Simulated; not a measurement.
# PbTiO3, r2SCAN: a self-consistent calculation at fixed positions

Program: an electronic-structure code (development build), plane waves with its own PAW datasets. The cell matches entry 2107526 of the Crystallography Open Database, at 0.997 times its volume per atom.

## Input

Lengths are in Å, energies in eV and positions fractional. Keys for the starting density, mixing and convergence are left out.

```yaml
crystal:
  lattice:
    - [3.93985921, 0.0, 0.0]
    - [0.0, 3.93985921, 0.0]
    - [0.0, 0.0, 4.03637002]
  atoms:
    - { symbol: Pb, position: [0.0, 0.0, 0.0] }
    - { symbol: Ti, position: [0.5, 0.5, 0.525] }
    - { symbol: O, position: [0.5, 0.5, 0.072] }
    - { symbol: O, position: [0.5, 0.0, 0.572] }
    - { symbol: O, position: [0.0, 0.5, 0.572] }
kpoints:
  mp_grid: { grid: [5, 5, 5], shift: [0.5, 0.5, 0.0] }
magnetization:
  spin_polarized: false
scf:
  occupations: { method: fermi_dirac }
  lower_state_search: "off"
hamiltonian:
  pseudopotentials: { kind: paw }
  xc: r2scan
basis:
  ecutwfc: 500
```

## Result

- Free energy: -16135.8281 eV per cell, -3227.1656 eV per atom (its zero depends on the PAW datasets)
- Energy extrapolated to zero smearing: -16135.8281 eV per cell
- Valence electrons: 44
- k-points at the start of the run: 18
- Spin: not polarised

Electrons near each atom are the smooth valence density's integral over a sphere (radii in Å: Pb 1.40, Ti 1.40, O 0.95). The spheres may overlap, only waves up to 11 Å⁻¹ are summed, and the values aren't ionic charges.

| Atom | Electrons |
|---|---|
| Pb 1 | 11.78 |
| Ti 2 | 11.86 |
| O 3 | 5.73 |
| O 4 | 5.73 |
| O 5 | 5.73 |

Long-wave Fourier components of the smooth valence density, as its integral over the cell times exp(-iG·r), in electrons:

| h k l | d, Å | Re | Im |
|---|---|---|---|
| 0 0 1 | 4.036 | -3.74 | 3.56 |
| 0 1 0 | 3.940 | -4.34 | 0.00 |
| 1 0 0 | 3.940 | -4.34 | 0.00 |
| 0 1 1 | 2.819 | 9.78 | 0.84 |
| 0 1 -1 | 2.819 | 9.78 | -0.84 |
| 1 0 1 | 2.819 | 9.78 | 0.84 |
| 1 0 -1 | 2.819 | 9.78 | -0.84 |
| 1 1 0 | 2.786 | 9.28 | 0.00 |
| 1 -1 0 | 2.786 | 9.28 | 0.00 |
| 1 1 1 | 2.293 | 9.60 | -3.91 |
| 1 1 -1 | 2.293 | 9.60 | 3.91 |
| 1 -1 1 | 2.293 | 9.60 | -3.91 |
| 1 -1 -1 | 2.293 | 9.60 | 3.91 |
| 0 0 2 | 2.018 | 14.6 | -8.82 |

This state isn't known to be the ground state.
